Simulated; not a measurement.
# K2OsO2Cl4, a composed functional: a self-consistent calculation at fixed positions

Program: an electronic-structure code (development build), plane waves with its own PAW datasets. The cell matches entry 2310430 of the Crystallography Open Database, at 1.000 times its volume per atom.

## Input

Lengths are in Å, energies in eV and positions fractional. Keys for the starting density, mixing and convergence are left out.

```yaml
crystal:
  lattice:
    - [-3.495182, 3.495182, 4.375602]
    - [3.495182, -3.495182, 4.375602]
    - [3.495182, 3.495182, -4.375602]
  atoms:
    - { symbol: K, position: [0.75, 0.25, 0.5] }
    - { symbol: K, position: [0.25, 0.75, 0.5] }
    - { symbol: Os, position: [0.0, 0.0, 0.0] }
    - { symbol: O, position: [0.1999, 0.1999, 0.0] }
    - { symbol: O, position: [0.8001, 0.8001, 0.0] }
    - { symbol: Cl, position: [0.2406, 0.2406, 0.4812] }
    - { symbol: Cl, position: [0.2406, 0.7594, 0.0] }
    - { symbol: Cl, position: [0.7594, 0.7594, 0.5188] }
    - { symbol: Cl, position: [0.7594, 0.2406, 0.0] }
kpoints:
  mp_grid: { grid: [4, 4, 4], shift: [0.5, 0.5, 0.5] }
magnetization:
  spin_polarized: false
scf:
  occupations: { method: fermi_dirac }
  lower_state_search: "off"
hamiltonian:
  pseudopotentials: { kind: paw }
  xc:
    exchange: { pbe: { weight: 1.0, kappa: 0.53, mu: 0.2756 } }
    correlation: pbe
basis:
  ecutwfc: 420
```

## Result

- Free energy: -20029.4391 eV per cell, -2225.4932 eV per atom (its zero depends on the PAW datasets)
- Energy extrapolated to zero smearing: -20029.4388 eV per cell
- Valence electrons: 74
- k-points at the start of the run: 11
- Spin: not polarised

Electrons near each atom are the smooth valence density's integral over a sphere (radii in Å: K 1.40, Os 1.40, O 0.95, Cl 1.28). The spheres may overlap, only waves up to 11 Å⁻¹ are summed, and the values aren't ionic charges.

| Atom | Electrons |
|---|---|
| K 1 | 7.80 |
| K 2 | 7.80 |
| Os 3 | 15.83 |
| O 4 | 5.65 |
| O 5 | 5.65 |
| Cl 6 | 6.25 |
| Cl 7 | 6.25 |
| Cl 8 | 6.25 |
| Cl 9 | 6.25 |

Long-wave Fourier components of the smooth valence density, as its integral over the cell times exp(-iG·r), in electrons:

| h k l | d, Å | Re | Im |
|---|---|---|---|
| 1 0 -1 | 5.462 | 17.7 | 0.00 |
| 0 1 0 | 5.462 | 17.7 | 0.00 |
| 0 1 -1 | 5.462 | 17.7 | 0.00 |
| 1 0 0 | 5.462 | 17.7 | 0.00 |
| 0 0 1 | 4.943 | 9.51 | 0.00 |
| 1 -1 0 | 4.943 | 9.51 | 0.00 |
| 1 1 -1 | 4.376 | 10.6 | 0.00 |
| 1 -1 -1 | 3.495 | 14.3 | 0.00 |
| 1 -1 1 | 3.495 | 14.3 | 0.00 |
| 0 2 -1 | 3.276 | 12.9 | 0.00 |
| 1 1 -2 | 3.276 | 12.9 | 0.00 |
| 2 0 -1 | 3.276 | 12.9 | 0.00 |
| 1 1 0 | 3.276 | 12.9 | 0.00 |
| 2 -1 -1 | 2.944 | 10.5 | 0.00 |

This state isn't known to be the ground state.
